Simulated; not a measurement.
# V3Ta, a composed functional: a self-consistent calculation at fixed positions

Program: an electronic-structure code (development build), plane waves with its own PAW datasets. The cell is a known structure type with other elements put in, at an estimated volume. It was generated, and needn't be a real material.

## Input

Lengths are in Å, energies in eV and positions fractional. Keys for the starting density, mixing and convergence are left out.

```yaml
crystal:
  lattice:
    - [3.872165, 0.0, 0.0]
    - [0.0, 3.872165, 0.0]
    - [0.0, 0.0, 3.872165]
  atoms:
    - { symbol: V, position: [0.0, 0.5, 0.5], spin: 2.0 }
    - { symbol: V, position: [0.5, 0.0, 0.5], spin: 2.0 }
    - { symbol: V, position: [0.5, 0.5, 0.0], spin: 2.0 }
    - { symbol: Ta, position: [0.0, 0.0, 0.0] }
kpoints:
  mp_grid: { grid: [5, 5, 5], shift: [0, 0, 0] }
magnetization:
  spin_polarized: true
scf:
  occupations: { method: fermi_dirac }
hamiltonian:
  pseudopotentials: { kind: paw }
  xc: { exchange: pbe, correlation: pbe, exx: { coeff: 0.219 } }
basis:
  ecutwfc: 420
```

## Result

- Free energy: -18663.2539 eV per cell, -4665.8135 eV per atom (its zero depends on the PAW datasets)
- Energy extrapolated to zero smearing: -18663.2359 eV per cell
- Valence electrons: 52
- k-points at the start of the run: 10
- Spin: collinear
- Total spin moment of the cell: about 1.3 μB

Electrons near each atom are the smooth valence density's integral over a sphere (radii in Å: V 1.40, Ta 1.40). The spheres may overlap, only waves up to 11 Å⁻¹ are summed, and the values aren't ionic charges. The spin moments are the program's own, from other spheres that don't overlap.

| Atom | Electrons | Spin moment, μB |
|---|---|---|
| V 1 | 12.46 | -1.61 |
| V 2 | 12.47 | 1.49 |
| V 3 | 12.47 | 1.49 |
| Ta 4 | 11.47 | -0.19 |

Long-wave Fourier components of the smooth valence density, as its integral over the cell times exp(-iG·r), in electrons:

| h k l | d, Å | Re | Im |
|---|---|---|---|
| 0 0 1 | 3.872 | -1.33 | 0.00 |
| 0 1 0 | 3.872 | -1.33 | 0.00 |
| 1 0 0 | 3.872 | -1.33 | 0.00 |
| 0 1 1 | 2.738 | -1.94 | 0.00 |
| 0 1 -1 | 2.738 | -1.94 | 0.00 |
| 1 0 1 | 2.738 | -1.91 | 0.00 |
| 1 0 -1 | 2.738 | -1.91 | 0.00 |
| 1 1 0 | 2.738 | -1.91 | 0.00 |
| 1 -1 0 | 2.738 | -1.91 | 0.00 |
| 1 1 1 | 2.236 | 23.3 | 0.00 |
| 1 1 -1 | 2.236 | 23.3 | 0.00 |
| 1 -1 1 | 2.236 | 23.3 | 0.00 |
| 1 -1 -1 | 2.236 | 23.3 | 0.00 |
| 0 0 2 | 1.936 | 19.5 | 0.00 |

A later search on this cell and these settings reached a state 1.0 meV per atom lower, so the state above isn't the ground state.
